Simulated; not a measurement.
# Rb2Dy2Cs4F12, PBE: a self-consistent calculation at fixed positions

Program: an electronic-structure code (development build), plane waves with its own PAW datasets. The cell is strained, with displaced atoms. It was generated, and needn't be a real material.

## Input

Lengths are in Å, energies in eV and positions fractional. Keys for the starting density, mixing and convergence are left out.

```yaml
crystal:
  lattice:
    - [-9.597226, 4.794588, 4.781728]
    - [4.833767, 0.025341, 4.826694]
    - [4.817981, 4.792196, 0.041127]
  atoms:
    - { symbol: Rb, position: [0.244915, 0.737, 0.748691] }
    - { symbol: Rb, position: [0.744782, 0.251705, 0.245691] }
    - { symbol: Dy, position: [0.002638, 0.009719, 0.000819] }
    - { symbol: Dy, position: [0.500937, 0.508624, 0.494073] }
    - { symbol: Cs, position: [0.126604, 0.368788, 0.372623] }
    - { symbol: Cs, position: [0.623561, 0.872533, 0.870443] }
    - { symbol: Cs, position: [0.374792, 0.11715, 0.132165] }
    - { symbol: Cs, position: [0.875713, 0.62564, 0.622738] }
    - { symbol: F, position: [0.391721, 0.61352, 0.610427] }
    - { symbol: F, position: [0.888927, 0.10764, 0.113979] }
    - { symbol: F, position: [0.108246, 0.88624, 0.334143] }
    - { symbol: F, position: [0.612238, 0.384824, 0.834485] }
    - { symbol: F, position: [0.1055, 0.882172, 0.890893] }
    - { symbol: F, position: [0.60556, 0.377251, 0.40254] }
    - { symbol: F, position: [0.388316, 0.635781, 0.142535] }
    - { symbol: F, position: [0.88916, 0.104144, 0.663666] }
    - { symbol: F, position: [0.112007, 0.327914, 0.884353] }
    - { symbol: F, position: [0.607211, 0.834626, 0.383405] }
    - { symbol: F, position: [0.384643, 0.162003, 0.616913] }
    - { symbol: F, position: [0.890985, 0.666073, 0.113088] }
kpoints:
  mp_grid: { grid: [2, 3, 3], shift: [0.5, 0.0, 0.5] }
magnetization:
  spin_polarized: false
scf:
  occupations: { method: fermi_dirac }
  lower_state_search: "off"
hamiltonian:
  pseudopotentials: { kind: paw }
  xc: pbe
basis:
  ecutwfc: 420
```

## Result

- Free energy: -60150.9770 eV per cell, -3007.5488 eV per atom (its zero depends on the PAW datasets)
- Energy extrapolated to zero smearing: -60150.1365 eV per cell
- Valence electrons: 178
- k-points at the start of the run: 9
- Spin: not polarised

Electrons near each atom are the smooth valence density's integral over a sphere (radii in Å: Rb 1.40, Dy 1.40, Cs 1.40, F 0.96). The spheres may overlap, only waves up to 11 Å⁻¹ are summed, and the values aren't ionic charges.

| Atom | Electrons |
|---|---|
| Rb 1 | 7.53 |
| Rb 2 | 7.52 |
| Dy 3 | 18.26 |
| Dy 4 | 18.19 |
| Cs 5 | 6.68 |
| Cs 6 | 6.68 |
| Cs 7 | 6.68 |
| Cs 8 | 6.68 |
| F 9 | 6.72 |
| F 10 | 6.72 |
| F 11 | 6.72 |
| F 12 | 6.71 |
| F 13 | 6.71 |
| F 14 | 6.72 |
| F 15 | 6.70 |
| F 16 | 6.71 |
| F 17 | 6.74 |
| F 18 | 6.73 |
| F 19 | 6.69 |
| F 20 | 6.70 |

Long-wave Fourier components of the smooth valence density, as its integral over the cell times exp(-iG·r), in electrons:

| h k l | d, Å | Re | Im |
|---|---|---|---|
| 1 0 0 | 11.076 | 0.02 | -0.52 |
| 1 -1 -1 | 5.822 | -0.20 | 0.19 |
| 0 1 0 | 5.794 | 1.37 | 0.95 |
| 0 0 1 | 5.764 | 0.31 | -0.01 |
| 0 1 1 | 5.580 | 33.5 | -1.84 |
| 1 -1 0 | 5.541 | 32.5 | 1.43 |
| 2 0 0 | 5.538 | 35.1 | -1.29 |
| 1 0 -1 | 5.517 | 33.3 | -0.90 |
| 2 -1 -1 | 4.812 | 50.6 | 0.40 |
| 1 1 0 | 4.805 | 49.9 | -1.65 |
| 1 0 1 | 4.786 | 49.8 | -0.42 |
| 1 1 1 | 4.427 | -0.46 | -0.76 |
| 2 -1 0 | 4.400 | 2.79 | -0.62 |
| 2 0 -1 | 4.389 | -0.41 | 1.29 |

This state isn't known to be the ground state.
